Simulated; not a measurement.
# Li2PbCd, r2SCAN: a self-consistent calculation at fixed positions

Program: an electronic-structure code (development build), plane waves with its own PAW datasets. The cell is strained, with displaced atoms. It was generated, and needn't be a real material.

## Input

Lengths are in Å, energies in eV and positions fractional. Keys for the starting density, mixing and convergence are left out.

```yaml
crystal:
  lattice:
    - [0.010069, 3.383432, 3.422331]
    - [3.391457, -0.028885, 3.461285]
    - [3.35365, 3.38458, 0.008921]
  atoms:
    - { symbol: Li, position: [0.279735, 0.257631, 0.239891] }
    - { symbol: Pb, position: [0.018601, 0.989149, 0.01286] }
    - { symbol: Cd, position: [0.711141, 0.764316, 0.756285] }
    - { symbol: Li, position: [0.508535, 0.546803, 0.445247] }
kpoints:
  mp_grid: { grid: [5, 5, 5], shift: [0.5, 0.5, 0.0] }
magnetization:
  spin_polarized: false
scf:
  occupations: { method: fermi_dirac }
  lower_state_search: "off"
hamiltonian:
  pseudopotentials: { kind: paw }
  xc: r2scan
basis:
  ecutwfc: 500
```

## Result

- Free energy: -20600.3118 eV per cell, -5150.0780 eV per atom (its zero depends on the PAW datasets)
- Energy extrapolated to zero smearing: -20600.3053 eV per cell
- Valence electrons: 40
- k-points at the start of the run: 63
- Spin: not polarised

Electrons near each atom are the smooth valence density's integral over a sphere (radii in Å: Li 1.40, Pb 1.40, Cd 1.40). The spheres may overlap, only waves up to 11 Å⁻¹ are summed, and the values aren't ionic charges.

| Atom | Electrons |
|---|---|
| Li 1 | 2.60 |
| Pb 2 | 12.21 |
| Cd 3 | 18.83 |
| Li 4 | 2.57 |

Long-wave Fourier components of the smooth valence density, as its integral over the cell times exp(-iG·r), in electrons:

| h k l | d, Å | Re | Im |
|---|---|---|---|
| 0 1 0 | 3.967 | 8.88 | 14.8 |
| 1 1 1 | 3.923 | 9.51 | -14.7 |
| 0 0 1 | 3.909 | 8.30 | 12.0 |
| 1 0 0 | 3.908 | 3.21 | 12.1 |
| 1 1 0 | 3.437 | -5.97 | -2.89 |
| 1 0 1 | 3.398 | -5.99 | -3.80 |
| 0 1 1 | 3.367 | -5.93 | 1.83 |
| 0 1 -1 | 2.427 | 19.9 | -0.89 |
| 1 2 1 | 2.422 | 20.2 | -0.91 |
| 2 1 1 | 2.406 | 19.1 | 1.93 |
| 1 -1 0 | 2.402 | 19.3 | 2.84 |
| 1 0 -1 | 2.389 | 19.3 | 1.90 |
| 1 1 2 | 2.382 | 19.6 | 0.06 |
| 1 2 0 | 2.081 | 4.35 | -7.18 |

This state isn't known to be the ground state.
